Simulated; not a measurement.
# OC2SiSeH6, CAM-B3LYP: a self-consistent calculation at fixed positions

Program: an electronic-structure code (development build), plane waves with its own PAW datasets. The system is an isolated atom, molecule or cluster in a periodic box.

## Input

Lengths are in Å, energies in eV and positions fractional. Keys for the starting density, mixing and convergence are left out.

```yaml
crystal:
  lattice:
    - [12.087265, 0.0, 0.0]
    - [0.0, 12.321157, 0.0]
    - [0.0, 0.0, 12.697234]
  atoms:
    - { symbol: O, position: [0.476358545, 0.642782779, 0.497109191] }
    - { symbol: C, position: [0.546282417, 0.56715115, 0.428307893] }
    - { symbol: Si, position: [0.510983522, 0.425904621, 0.463776875] }
    - { symbol: C, position: [0.450448941, 0.442065193, 0.596329098] }
    - { symbol: Se, position: [0.463685757, 0.596538631, 0.626203229] }
    - { symbol: H, position: [0.635870504, 0.588048352, 0.434874512] }
    - { symbol: H, position: [0.523563785, 0.585502532, 0.346636873] }
    - { symbol: H, position: [0.436256785, 0.390972883, 0.39887989] }
    - { symbol: H, position: [0.612975543, 0.357217221, 0.470758761] }
    - { symbol: H, position: [0.501659404, 0.401771366, 0.653363127] }
    - { symbol: H, position: [0.364129496, 0.417572259, 0.600722341] }
kpoints:
  mp_grid: { grid: [1, 1, 1], shift: [0, 0, 0] }
magnetization:
  spin_polarized: false
scf:
  occupations: { method: fermi_dirac }
hamiltonian:
  pseudopotentials: { kind: paw }
  xc: cam_b3lyp
basis:
  ecutwfc: 420
```

## Result

- Free energy: -7287.6304 eV per cell, -662.5119 eV per atom (its zero depends on the PAW datasets)
- Valence electrons: 40
- k-points at the start of the run: 1
- Spin: not polarised

Electrons near each atom are the smooth valence density's integral over a sphere (radii in Å: O 0.95, C 1.06, Si 1.40, Se 1.40, H 0.66). The spheres may overlap, only waves up to 11 Å⁻¹ are summed, and the values aren't ionic charges.

| Atom | Electrons |
|---|---|
| O 1 | 5.81 |
| C 2 | 4.44 |
| Si 3 | 4.56 |
| C 4 | 4.43 |
| Se 5 | 15.59 |
| H 6 | 0.85 |
| H 7 | 0.87 |
| H 8 | 0.86 |
| H 9 | 0.73 |
| H 10 | 0.89 |
| H 11 | 0.87 |

Long-wave Fourier components of the smooth valence density, as its integral over the cell times exp(-iG·r), in electrons:

| h k l | d, Å | Re | Im |
|---|---|---|---|
| 0 0 1 | 12.697 | -31.7 | 10.2 |
| 0 1 0 | 12.321 | -31.5 | 10.8 |
| 1 0 0 | 12.087 | -36.8 | -3.85 |
| 0 1 1 | 8.842 | 20.5 | -16.6 |
| 0 1 -1 | 8.842 | 29.0 | -0.05 |
| 1 0 1 | 8.755 | 33.4 | -7.03 |
| 1 0 -1 | 8.755 | 24.9 | 12.2 |
| 1 1 0 | 8.629 | 30.4 | -7.45 |
| 1 -1 0 | 8.629 | 27.6 | 13.5 |
| 1 1 1 | 7.137 | -23.3 | 15.3 |
| 1 1 -1 | 7.137 | -24.4 | -3.00 |
| 1 -1 1 | 7.137 | -29.3 | -3.67 |
| 1 -1 -1 | 7.137 | -14.0 | -16.6 |
| 0 0 2 | 6.349 | 12.9 | -12.5 |

This state isn't known to be the ground state.
